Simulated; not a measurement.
# Ag2La2Br4, PBE: a self-consistent calculation at fixed positions

Program: an electronic-structure code (development build), plane waves with its own PAW datasets. The cell is a known structure type with other elements put in, at an estimated volume. It was generated, and needn't be a real material.

## Input

Lengths are in Å, energies in eV and positions fractional. Keys for the starting density, mixing and convergence are left out.

```yaml
crystal:
  lattice:
    - [4.406322, 0.0, 0.0]
    - [0.0, 4.406322, 0.0]
    - [0.0, 0.0, 10.904106]
  atoms:
    - { symbol: Ag, position: [0.75, 0.25, 0.0] }
    - { symbol: Ag, position: [0.25, 0.75, 0.0] }
    - { symbol: La, position: [0.25, 0.25, 0.7651] }
    - { symbol: La, position: [0.75, 0.75, 0.2349] }
    - { symbol: Br, position: [0.25, 0.25, 0.322] }
    - { symbol: Br, position: [0.75, 0.75, 0.678] }
    - { symbol: Br, position: [0.75, 0.25, 0.5] }
    - { symbol: Br, position: [0.25, 0.75, 0.5] }
kpoints:
  mp_grid: { grid: [4, 4, 2], shift: [0.0, 0.0, 0.0] }
magnetization:
  spin_polarized: false
scf:
  occupations: { method: cold, width: 0.039 }
  lower_state_search: "off"
hamiltonian:
  pseudopotentials: { kind: paw }
  xc: pbe
basis:
  ecutwfc: 420
```

## Result

- Free energy: -38818.2183 eV per cell, -4852.2773 eV per atom (its zero depends on the PAW datasets)
- Energy extrapolated to zero smearing: -38818.2176 eV per cell
- Valence electrons: 88
- k-points at the start of the run: 12
- Spin: not polarised

Electrons near each atom are the smooth valence density's integral over a sphere (radii in Å: Ag 1.40, La 1.40, Br 1.40). The spheres may overlap, only waves up to 11 Å⁻¹ are summed, and the values aren't ionic charges.

| Atom | Electrons |
|---|---|
| Ag 1 | 17.97 |
| Ag 2 | 17.97 |
| La 3 | 8.06 |
| La 4 | 8.06 |
| Br 5 | 6.12 |
| Br 6 | 6.12 |
| Br 7 | 6.13 |
| Br 8 | 6.13 |

Long-wave Fourier components of the smooth valence density, as its integral over the cell times exp(-iG·r), in electrons:

| h k l | d, Å | Re | Im |
|---|---|---|---|
| 0 0 1 | 10.904 | 19.7 | 0.00 |
| 0 0 2 | 5.452 | 22.7 | 0.00 |
| 0 1 1 | 4.085 | 3.96 | 0.00 |
| 0 1 -1 | 4.085 | -3.96 | 0.00 |
| 1 0 1 | 4.085 | 3.96 | 0.00 |
| 1 0 -1 | 4.085 | -3.96 | 0.00 |
| 0 0 3 | 3.635 | 25.2 | 0.00 |
| 0 1 2 | 3.427 | 7.27 | 0.00 |
| 0 1 -2 | 3.427 | -7.27 | 0.00 |
| 1 0 2 | 3.427 | 7.27 | 0.00 |
| 1 0 -2 | 3.427 | -7.27 | 0.00 |
| 1 1 0 | 3.116 | 17.5 | 0.00 |
| 1 -1 0 | 3.116 | -17.5 | 0.00 |
| 1 1 1 | 2.996 | 21.1 | 0.00 |

This state isn't known to be the ground state.
